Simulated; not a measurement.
# WOCl4, r2SCAN: a self-consistent calculation at fixed positions

Program: an electronic-structure code (development build), plane waves with its own PAW datasets. The cell is strained, with displaced atoms. It was generated, and needn't be a real material.

## Input

Lengths are in Å, energies in eV and positions fractional. Keys for the starting density, mixing and convergence are left out.

```yaml
crystal:
  lattice:
    - [-0.03, 0.023031, 4.00565]
    - [4.320653, -4.295471, 1.946542]
    - [4.107045, 4.051863, -2.01022]
  atoms:
    - { symbol: W, position: [0.012316, 0.978101, 0.010606] }
    - { symbol: O, position: [0.5352, 0.98856, 0.998265] }
    - { symbol: Cl, position: [0.354567, 0.804292, 0.316825] }
    - { symbol: Cl, position: [0.13856, 0.674267, 0.801747] }
    - { symbol: Cl, position: [0.780753, 0.211615, 0.685486] }
    - { symbol: Cl, position: [0.010783, 0.320342, 0.189545] }
kpoints:
  mp_grid: { grid: [5, 3, 3], shift: [0.5, 0.0, 0.0] }
magnetization:
  spin_polarized: false
scf:
  occupations: { method: fermi_dirac, width: 0.0143 }
  lower_state_search: "off"
hamiltonian:
  pseudopotentials: { kind: paw }
  xc: r2scan
basis:
  ecutwfc: 500
```

## Result

- Free energy: -15304.7863 eV per cell, -2550.7977 eV per atom (its zero depends on the PAW datasets)
- Energy extrapolated to zero smearing: -15304.7863 eV per cell
- Valence electrons: 48
- k-points at the start of the run: 23
- Spin: not polarised

Electrons near each atom are the smooth valence density's integral over a sphere (radii in Å: W 1.40, O 0.95, Cl 1.28). The spheres may overlap, only waves up to 11 Å⁻¹ are summed, and the values aren't ionic charges.

| Atom | Electrons |
|---|---|
| W 1 | 12.83 |
| O 2 | 5.70 |
| Cl 3 | 6.39 |
| Cl 4 | 6.26 |
| Cl 5 | 6.23 |
| Cl 6 | 6.23 |

Long-wave Fourier components of the smooth valence density, as the integral over the cell of the density times exp(-iG·r), in electrons:

| h k l | d, Å | Re | Im |
|---|---|---|---|
| 0 1 0 | 6.110 | 15.1 | 1.54 |
| 0 0 1 | 5.767 | 16.1 | -0.48 |
| 0 1 1 | 4.208 | 12.2 | 0.34 |
| 0 1 -1 | 4.180 | 11.4 | 2.61 |
| 1 0 -1 | 3.637 | 11.2 | -2.20 |
| 1 0 0 | 3.627 | 9.08 | -2.32 |
| 1 1 -1 | 3.597 | 11.4 | -2.24 |
| 1 1 0 | 3.596 | 9.80 | -1.93 |
| 0 2 0 | 3.055 | 1.01 | 3.09 |
| 0 0 2 | 2.883 | 1.53 | -1.08 |
| 1 -1 -1 | 2.801 | 0.30 | 1.97 |
| 1 -1 0 | 2.792 | -7.56 | 4.23 |
| 1 2 0 | 2.750 | 1.13 | 1.73 |
| 1 2 -1 | 2.746 | -6.83 | 6.84 |

This state isn't known to be the ground state.
